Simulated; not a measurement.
# Cl2Li2, PBEsol: a self-consistent calculation at fixed positions

Program: an electronic-structure code (development build), plane waves with its own PAW datasets. The cell is a known structure type with other elements put in, at an estimated volume. It was generated, and needn't be a real material.

## Input

Lengths are in Å, energies in eV and positions fractional. Keys for the starting density, mixing and convergence are left out.

```yaml
crystal:
  lattice:
    - [3.273306, 0.0, 0.0]
    - [-1.636653, 2.83477, 0.0]
    - [-1.636653, 0.944923, 8.391398]
  atoms:
    - { symbol: Cl, position: [0.3914, 0.6086, 0.1742] }
    - { symbol: Cl, position: [0.6086, 0.3914, 0.8258] }
    - { symbol: Li, position: [0.2137, 0.7863, 0.6411] }
    - { symbol: Li, position: [0.7863, 0.2137, 0.3589] }
kpoints:
  mp_grid: { grid: [6, 6, 2], shift: [0.0, 0.0, 0.0] }
magnetization:
  spin_polarized: false
scf:
  occupations: { method: gaussian, width: 0.0263 }
  lower_state_search: "off"
hamiltonian:
  pseudopotentials: { kind: paw }
  xc: pbesol
basis:
  ecutwfc: 420
```

## Result

- Free energy: -2531.2579 eV per cell, -632.8145 eV per atom (its zero depends on the PAW datasets)
- Energy extrapolated to zero smearing: -2531.2578 eV per cell
- Valence electrons: 20
- k-points at the start of the run: 26
- Spin: not polarised

Electrons near each atom are the smooth valence density's integral over a sphere (radii in Å: Cl 1.28, Li 1.40). The spheres may overlap, only waves up to 11 Å⁻¹ are summed, and the values aren't ionic charges.

| Atom | Electrons |
|---|---|
| Cl 1 | 6.11 |
| Cl 2 | 6.11 |
| Li 3 | 2.71 |
| Li 4 | 2.71 |

Long-wave Fourier components of the smooth valence density, as its integral over the cell times exp(-iG·r), in electrons:

| h k l | d, Å | Re | Im |
|---|---|---|---|
| 0 0 1 | 8.391 | 2.66 | 0.00 |
| 0 0 2 | 4.196 | -6.99 | 0.00 |
| 1 0 0 | 2.817 | -4.16 | 0.00 |
| 0 1 0 | 2.817 | -4.16 | 0.00 |
| 1 -1 -1 | 2.817 | -4.16 | 0.00 |
| 0 0 3 | 2.797 | -2.89 | 0.00 |
| 1 0 -1 | 2.765 | -1.81 | 0.00 |
| 0 1 1 | 2.765 | -1.81 | 0.00 |
| 1 -1 0 | 2.765 | -1.81 | 0.00 |
| 1 0 1 | 2.585 | -2.75 | 0.00 |
| 1 -1 -2 | 2.585 | -2.75 | 0.00 |
| 0 1 -1 | 2.585 | -2.75 | 0.00 |
| 1 0 -2 | 2.470 | 7.75 | 0.00 |
| 1 -1 1 | 2.470 | 7.74 | 0.00 |

This state isn't known to be the ground state.
